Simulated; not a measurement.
# HoSi2Ru2, a composed functional: a self-consistent calculation at fixed positions

Program: an electronic-structure code (development build), plane waves with its own PAW datasets. The cell is a known structure type with other elements put in, at an estimated volume. It was generated, and needn't be a real material.

## Input

Lengths are in Å, energies in eV and positions fractional. Keys for the starting density, mixing and convergence are left out.

```yaml
crystal:
  lattice:
    - [0.0, 4.06787488, 0.0]
    - [4.06787488, 0.0, 0.0]
    - [2.03393794, 2.03393794, -4.71063069]
  atoms:
    - { symbol: Ho, position: [0.0, 0.0, 0.0] }
    - { symbol: Si, position: [0.375, 0.375, 0.25] }
    - { symbol: Si, position: [0.625, 0.625, 0.75] }
    - { symbol: Ru, position: [0.75, 0.25, 0.5] }
    - { symbol: Ru, position: [0.25, 0.75, 0.5] }
kpoints:
  mp_grid: { grid: [5, 5, 4], shift: [0.5, 0.5, 0.5] }
magnetization:
  spin_polarized: false
scf:
  occupations: { method: fermi_dirac, width: 0.017 }
  lower_state_search: "off"
hamiltonian:
  pseudopotentials: { kind: paw }
  xc: { exchange: { pbe: 0.33, rpbe: 0.67 }, correlation: pbe }
basis:
  ecutwfc: 420
```

## Result

- Free energy: -24370.8108 eV per cell, -4874.1622 eV per atom (its zero depends on the PAW datasets)
- Energy extrapolated to zero smearing: -24370.7853 eV per cell
- Valence electrons: 61
- k-points at the start of the run: 30
- Spin: not polarised

Electrons near each atom are the smooth valence density's integral over a sphere (radii in Å: Ho 1.40, Si 1.40, Ru 1.40). The spheres may overlap, only waves up to 11 Å⁻¹ are summed, and the values aren't ionic charges.

| Atom | Electrons |
|---|---|
| Ho 1 | 19.00 |
| Si 2 | 4.19 |
| Si 3 | 4.19 |
| Ru 4 | 15.59 |
| Ru 5 | 15.59 |

Long-wave Fourier components of the smooth valence density, as its integral over the cell times exp(-iG·r), in electrons:

| h k l | d, Å | Re | Im |
|---|---|---|---|
| 0 0 1 | 4.711 | -8.79 | 0.00 |
| 0 1 0 | 3.735 | 12.9 | 0.00 |
| 0 1 1 | 3.735 | 12.9 | 0.00 |
| 1 0 0 | 3.735 | 12.9 | 0.00 |
| 1 0 1 | 3.735 | 12.9 | 0.00 |
| 1 1 1 | 2.876 | -3.50 | 0.00 |
| 1 -1 0 | 2.876 | -3.50 | 0.00 |
| 0 1 2 | 2.486 | 12.5 | 0.00 |
| 0 1 -1 | 2.486 | 12.5 | 0.00 |
| 1 0 2 | 2.486 | 12.5 | 0.00 |
| 1 0 -1 | 2.486 | 12.5 | 0.00 |
| 1 -1 1 | 2.455 | 27.1 | 0.00 |
| 1 -1 -1 | 2.455 | 27.1 | 0.00 |
| 1 1 0 | 2.455 | 27.1 | 0.00 |

This state isn't known to be the ground state.
